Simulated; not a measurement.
# F6VHf, r2SCAN with spin-orbit coupling: a self-consistent calculation at fixed positions

Program: an electronic-structure code (development build), plane waves with its own PAW datasets. The cell matches entry 1532184 of the Crystallography Open Database, at 0.990 times its volume per atom.

## Input

Lengths are in Å, energies in eV and positions fractional. Keys for the starting density, mixing and convergence are left out.

```yaml
crystal:
  lattice:
    - [0.0, 4.007774, 4.007774]
    - [4.007774, 0.0, 4.007774]
    - [4.007774, 4.007774, 0.0]
  atoms:
    - { symbol: F, position: [0.24491, 0.24491, 0.75509] }
    - { symbol: F, position: [0.75509, 0.75509, 0.24491] }
    - { symbol: F, position: [0.75509, 0.24491, 0.24491] }
    - { symbol: F, position: [0.24491, 0.75509, 0.75509] }
    - { symbol: F, position: [0.24491, 0.75509, 0.24491] }
    - { symbol: F, position: [0.75509, 0.24491, 0.75509] }
    - { symbol: V, position: [0.5, 0.5, 0.5], spin: 2, spin_axis: [0.49851, -0.86049, -0.10508] }
    - { symbol: Hf, position: [0.0, 0.0, 0.0] }
kpoints:
  mp_grid: { grid: [4, 4, 4], shift: [0.0, 0.0, 0.0] }
magnetization:
  noncollinear: true
  spin_orbit: true
scf:
  occupations: { method: fermi_dirac, width: 0.0331 }
hamiltonian:
  pseudopotentials: { kind: paw_fr }
  xc: r2scan
basis:
  ecutwfc: 500
```

## Result

- Free energy: -23493.9721 eV per cell, -2936.7465 eV per atom (its zero depends on the PAW datasets)
- Energy extrapolated to zero smearing: -23493.9721 eV per cell
- Valence electrons: 81
- k-points at the start of the run: 36
- Spin: spinor wavefunctions
- Total spin moment of the cell: about (1.5, -2.6, -0.3) μB

Electrons near each atom are the smooth valence density's integral over a sphere (radii in Å: F 0.96, V 1.40, Hf 1.40). The spheres may overlap, only waves up to 11 Å⁻¹ are summed, and the values aren't ionic charges. The spin moments are the program's own, under a smooth weight round each atom that overlaps its neighbours', so an atom can show some of a neighbour's spin and they needn't add up to the total.

| Atom | Electrons | Spin moment (x, y, z), μB |
|---|---|---|
| F 1 | 6.81 | 0.06, -0.10, -0.01 |
| F 2 | 6.81 | 0.06, -0.10, -0.01 |
| F 3 | 6.81 | 0.06, -0.10, -0.01 |
| F 4 | 6.81 | 0.06, -0.10, -0.01 |
| F 5 | 6.81 | 0.06, -0.10, -0.01 |
| F 6 | 6.81 | 0.06, -0.10, -0.01 |
| V 7 | 12.35 | 1.21, -2.09, -0.26 |
| Hf 8 | 24.75 | 0.02, -0.03, 0.00 |

Long-wave Fourier components of the smooth valence density, as its integral over the cell times exp(-iG·r), in electrons:

| h k l | d, Å | Re | Im |
|---|---|---|---|
| 0 0 1 | 4.628 | 12.0 | 0.00 |
| 0 1 0 | 4.628 | 12.0 | 0.00 |
| 1 0 0 | 4.628 | 12.0 | 0.00 |
| 1 1 1 | 4.628 | 12.0 | 0.00 |
| 0 1 1 | 4.008 | 42.2 | 0.00 |
| 1 0 1 | 4.008 | 42.2 | 0.00 |
| 1 1 0 | 4.008 | 42.2 | 0.00 |
| 0 1 -1 | 2.834 | 14.1 | 0.00 |
| 1 0 -1 | 2.834 | 14.1 | 0.00 |
| 1 1 2 | 2.834 | 14.1 | 0.00 |
| 1 2 1 | 2.834 | 14.1 | 0.00 |
| 1 -1 0 | 2.834 | 14.1 | 0.00 |
| 2 1 1 | 2.834 | 14.1 | 0.00 |
| 0 1 2 | 2.417 | 7.37 | 0.00 |

This state isn't known to be the ground state.
